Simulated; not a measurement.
# Na6P2B8, r2SCAN: a self-consistent calculation at fixed positions

Program: an electronic-structure code (development build), plane waves with its own PAW datasets. The cell is a known structure type with other elements put in, then strained and with its atoms displaced. It was generated, and needn't be a real material.

## Input

Lengths are in Å, energies in eV and positions fractional. Keys for the starting density, mixing and convergence are left out.

```yaml
crystal:
  lattice:
    - [6.236286, -0.051508, 0.026323]
    - [-0.051508, 6.203591, 0.015178]
    - [0.026794, 0.015449, 6.273587]
  atoms:
    - { symbol: Na, position: [0.010507, 0.496466, 0.434256] }
    - { symbol: Na, position: [0.510456, 0.981285, 0.569211] }
    - { symbol: Na, position: [0.536503, 0.003728, 0.050082] }
    - { symbol: Na, position: [0.018284, 0.479566, 0.933303] }
    - { symbol: Na, position: [0.978718, 0.984242, 0.000245] }
    - { symbol: Na, position: [0.497972, 0.495699, 0.518645] }
    - { symbol: P, position: [0.003843, 0.000333, 0.512003] }
    - { symbol: P, position: [0.513456, 0.513349, 0.015215] }
    - { symbol: B, position: [0.321589, 0.351888, 0.163315] }
    - { symbol: B, position: [0.362022, 0.686211, 0.83427] }
    - { symbol: B, position: [0.698217, 0.68202, 0.167079] }
    - { symbol: B, position: [0.652143, 0.306845, 0.835961] }
    - { symbol: B, position: [0.818609, 0.140679, 0.319276] }
    - { symbol: B, position: [0.851088, 0.815672, 0.668336] }
    - { symbol: B, position: [0.172998, 0.85085, 0.336443] }
    - { symbol: B, position: [0.184039, 0.193807, 0.649285] }
kpoints:
  mp_grid: { grid: [3, 3, 3], shift: [0.5, 0.5, 0.0] }
magnetization:
  spin_polarized: false
scf:
  occupations: { method: fermi_dirac }
  lower_state_search: "off"
hamiltonian:
  pseudopotentials: { kind: paw }
  xc: r2scan
basis:
  ecutwfc: 500
```

## Result

- Free energy: -11680.6823 eV per cell, -730.0426 eV per atom (its zero depends on the PAW datasets)
- Energy extrapolated to zero smearing: -11680.6008 eV per cell
- Valence electrons: 88
- k-points at the start of the run: 14
- Spin: not polarised

Electrons near each atom are the smooth valence density's integral over a sphere (radii in Å: Na 1.40, P 1.39, B 1.15). The spheres may overlap, only waves up to 11 Å⁻¹ are summed, and the values aren't ionic charges.

| Atom | Electrons |
|---|---|
| Na 1 | 8.45 |
| Na 2 | 8.48 |
| Na 3 | 8.53 |
| Na 4 | 8.43 |
| Na 5 | 8.46 |
| Na 6 | 8.43 |
| P 7 | 5.78 |
| P 8 | 5.70 |
| B 9 | 2.58 |
| B 10 | 2.56 |
| B 11 | 2.57 |
| B 12 | 2.47 |
| B 13 | 2.49 |
| B 14 | 2.66 |
| B 15 | 2.59 |
| B 16 | 2.53 |

Long-wave Fourier components of the smooth valence density, as its integral over the cell times exp(-iG·r), in electrons:

| h k l | d, Å | Re | Im |
|---|---|---|---|
| 0 0 1 | 6.273 | 0.42 | 1.61 |
| 1 0 0 | 6.236 | -0.15 | 2.17 |
| 0 1 0 | 6.203 | 0.56 | 0.73 |
| 1 0 1 | 4.441 | 5.38 | 0.87 |
| 1 -1 0 | 4.434 | -4.20 | 5.54 |
| 0 1 1 | 4.422 | 5.60 | -0.45 |
| 1 0 -1 | 4.404 | 4.00 | 4.83 |
| 0 1 -1 | 4.400 | 5.55 | -0.39 |
| 1 1 0 | 4.362 | -6.10 | 4.15 |
| 1 -1 1 | 3.625 | -0.54 | 1.79 |
| 1 -1 -1 | 3.617 | -0.16 | 2.25 |
| 1 1 1 | 3.597 | 0.94 | 2.52 |
| 1 1 -1 | 3.565 | -1.04 | 3.01 |
| 0 0 2 | 3.137 | 30.4 | -1.74 |

This state isn't known to be the ground state.
